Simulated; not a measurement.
# CuY, PBE: a self-consistent calculation at fixed positions

Program: an electronic-structure code (development build), plane waves with its own PAW datasets. The cell is a crystal's, with a point defect. It was generated, and needn't be a real material.

## Input

Lengths are in Å, energies in eV and positions fractional. Keys for the starting density, mixing and convergence are left out.

```yaml
crystal:
  lattice:
    - [3.501415, -0.025708, 0.042528]
    - [-0.025708, 3.418304, 0.039118]
    - [0.042528, 0.039118, 3.457901]
  atoms:
    - { symbol: Cu, position: [0.040859, 0.07251, 0.986855] }
    - { symbol: "Y", position: [0.442975, 0.555229, 0.549617] }
kpoints:
  mp_grid: { grid: [5, 5, 5], shift: [0.5, 0.0, 0.5] }
magnetization:
  spin_polarized: false
scf:
  occupations: { method: fermi_dirac, width: 0.0485 }
  lower_state_search: "off"
hamiltonian:
  pseudopotentials: { kind: paw }
  xc: pbe
basis:
  ecutwfc: 420
```

## Result

- Free energy: -10474.0480 eV per cell, -5237.0240 eV per atom (its zero depends on the PAW datasets)
- Energy extrapolated to zero smearing: -10474.0446 eV per cell
- Valence electrons: 30
- k-points at the start of the run: 63
- Spin: not polarised

Electrons near each atom are the smooth valence density's integral over a sphere (radii in Å: Cu 1.40, Y 1.40). The spheres may overlap, only waves up to 11 Å⁻¹ are summed, and the values aren't ionic charges.

| Atom | Electrons |
|---|---|
| Cu 1 | 18.53 |
| Y 2 | 8.98 |

Long-wave Fourier components of the smooth valence density, as its integral over the cell times exp(-iG·r), in electrons:

| h k l | d, Å | Re | Im |
|---|---|---|---|
| 1 0 0 | 3.500 | 9.27 | -6.15 |
| 0 0 1 | 3.456 | 9.64 | 3.17 |
| 0 1 0 | 3.417 | 8.19 | -4.75 |
| 1 0 1 | 2.490 | 17.1 | -2.10 |
| 1 -1 0 | 2.464 | 15.9 | 5.20 |
| 0 1 1 | 2.459 | 15.4 | -7.23 |
| 1 0 -1 | 2.430 | 15.3 | -1.91 |
| 1 1 0 | 2.427 | 13.8 | -8.45 |
| 0 1 -1 | 2.403 | 14.9 | -6.76 |
| 1 1 1 | 2.018 | 6.34 | -5.81 |
| 1 -1 1 | 2.007 | 8.15 | 2.02 |
| 1 -1 -1 | 2.006 | 9.66 | -1.20 |
| 1 1 -1 | 1.956 | 5.08 | -8.78 |
| 2 0 0 | 1.750 | 10.3 | -3.63 |

This state isn't known to be the ground state.
